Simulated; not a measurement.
# S2Nb, ωPBEh: a self-consistent calculation at fixed positions

Program: an electronic-structure code (development build), plane waves with its own PAW datasets. The cell matches entry 1520919 of the Crystallography Open Database, at 0.970 times its volume per atom.

## Input

Lengths are in Å, energies in eV and positions fractional. Keys for the starting density, mixing and convergence are left out.

```yaml
crystal:
  lattice:
    - [3.29119, 0.0, 0.0]
    - [1.645595, -2.863394, 0.0]
    - [0.0, 0.0, -14.663482]
  atoms:
    - { symbol: S, position: [0.253, 0.494, 0.60526] }
    - { symbol: S, position: [0.253, 0.494, 0.39474] }
    - { symbol: Nb, position: [0.9202, 0.1596, 0.5], spin: 1.0 }
kpoints:
  mp_grid: { grid: [6, 6, 2], shift: [0, 0, 0] }
magnetization:
  spin_polarized: true
scf:
  occupations: { method: cold, width: 0.0741 }
hamiltonian:
  pseudopotentials: { kind: paw }
  xc: wpbeh
basis:
  ecutwfc: 420
```

## Result

- Free energy: -6362.6761 eV per cell, -2120.8920 eV per atom (its zero depends on the PAW datasets)
- Energy extrapolated to zero smearing: -6362.6763 eV per cell
- Valence electrons: 25
- k-points at the start of the run: 26
- Spin: collinear
- Total spin moment of the cell: about 0.6 μB

Electrons near each atom are the smooth valence density's integral over a sphere (radii in Å: S 1.32, Nb 1.40). The spheres may overlap, only waves up to 11 Å⁻¹ are summed, and the values aren't ionic charges. The spin moments are the program's own, from other spheres that don't overlap.

| Atom | Electrons | Spin moment, μB |
|---|---|---|
| S 1 | 5.49 | 0.01 |
| S 2 | 5.49 | 0.01 |
| Nb 3 | 11.50 | 0.33 |

Long-wave Fourier components of the smooth valence density, as the integral over the cell of the density times exp(-iG·r), in electrons:

| h k l | d, Å | Re | Im |
|---|---|---|---|
| 0 0 1 | 14.664 | -21.7 | 0.00 |
| 0 0 2 | 7.332 | 13.9 | 0.00 |
| 0 0 3 | 4.888 | -6.29 | 0.00 |
| 0 0 4 | 3.666 | 2.11 | 0.00 |
| 0 0 5 | 2.933 | -1.56 | 0.00 |
| 0 1 0 | 2.863 | -1.45 | -5.55 |
| 1 0 0 | 2.853 | 5.47 | -1.80 |
| 1 1 0 | 2.853 | 5.47 | 1.80 |
| 0 1 1 | 2.810 | 0.38 | 5.39 |
| 0 1 -1 | 2.810 | 0.38 | 5.39 |
| 1 0 1 | 2.801 | -5.36 | 0.72 |
| 1 0 -1 | 2.801 | -5.36 | 0.72 |
| 1 1 1 | 2.801 | -5.36 | -0.72 |
| 1 1 -1 | 2.801 | -5.36 | -0.72 |

A later search on this cell and these settings reached a state 10 meV per atom lower, so the state above isn't the ground state.
